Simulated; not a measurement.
# Rh5Sr2B4, a composed functional: a self-consistent calculation at fixed positions

Program: an electronic-structure code (development build), plane waves with its own PAW datasets. The cell is strained, with displaced atoms. It was generated, and needn't be a real material.

## Input

Lengths are in Å, energies in eV and positions fractional. Keys for the starting density, mixing and convergence are left out.

```yaml
crystal:
  lattice:
    - [-5.759099, 0.090611, 0.064107]
    - [2.812253, -0.062178, 5.995963]
    - [2.797677, 4.905613, -0.046576]
  atoms:
    - { symbol: Rh, position: [0.250013, 0.504232, 0.487025] }
    - { symbol: Rh, position: [0.768571, 0.505365, 0.519631] }
    - { symbol: Rh, position: [0.017471, 0.00541, 0.512104] }
    - { symbol: Rh, position: [0.508652, 0.996421, 0.508237] }
    - { symbol: Rh, position: [0.484225, 0.002863, 0.997064] }
    - { symbol: Sr, position: [0.175425, 0.270952, 0.038973] }
    - { symbol: Sr, position: [0.875531, 0.706162, 0.030838] }
    - { symbol: B, position: [0.491645, 0.284592, 0.677145] }
    - { symbol: B, position: [0.796117, 0.264689, 0.325884] }
    - { symbol: B, position: [0.528769, 0.741941, 0.316456] }
    - { symbol: B, position: [0.186413, 0.718154, 0.641408] }
kpoints:
  mp_grid: { grid: [4, 3, 4], shift: [0.5, 0.0, 0.0] }
magnetization:
  spin_polarized: false
scf:
  occupations: { method: fermi_dirac }
  lower_state_search: "off"
hamiltonian:
  pseudopotentials: { kind: paw }
  xc: { exchange: r2scan, correlation: pbe }
basis:
  ecutwfc: 500
```

## Result

- Free energy: -39814.1086 eV per cell, -3619.4644 eV per atom (its zero depends on the PAW datasets)
- Energy extrapolated to zero smearing: -39814.0491 eV per cell
- Valence electrons: 117
- k-points at the start of the run: 24
- Spin: not polarised

Electrons near each atom are the smooth valence density's integral over a sphere (radii in Å: Rh 1.40, Sr 1.40, B 1.15). The spheres may overlap, only waves up to 11 Å⁻¹ are summed, and the values aren't ionic charges.

| Atom | Electrons |
|---|---|
| Rh 1 | 16.60 |
| Rh 2 | 16.60 |
| Rh 3 | 16.26 |
| Rh 4 | 16.33 |
| Rh 5 | 16.32 |
| Sr 6 | 8.10 |
| Sr 7 | 8.10 |
| B 8 | 2.75 |
| B 9 | 2.71 |
| B 10 | 2.72 |
| B 11 | 2.91 |

Long-wave Fourier components of the smooth valence density, as its integral over the cell times exp(-iG·r), in electrons:

| h k l | d, Å | Re | Im |
|---|---|---|---|
| 0 1 0 | 6.027 | 10.6 | 0.25 |
| 0 0 1 | 4.949 | -32.8 | -0.76 |
| 1 0 0 | 4.683 | -7.15 | -3.21 |
| 1 -1 0 | 4.628 | -9.52 | -3.69 |
| 1 0 -1 | 4.581 | -7.11 | -0.16 |
| 1 -1 -1 | 4.510 | -8.79 | -1.97 |
| 0 1 -1 | 3.837 | 10.8 | -2.63 |
| 0 1 1 | 3.813 | 10.7 | 0.20 |
| 1 1 0 | 3.169 | -19.0 | -0.98 |
| 1 1 -1 | 3.143 | -18.4 | -1.27 |
| 1 -2 0 | 3.119 | -15.2 | 1.93 |
| 1 -2 -1 | 3.075 | -15.7 | -1.87 |
| 0 2 0 | 3.013 | 40.0 | -3.03 |
| 2 -1 -1 | 2.878 | -17.7 | 3.56 |

This state isn't known to be the ground state.
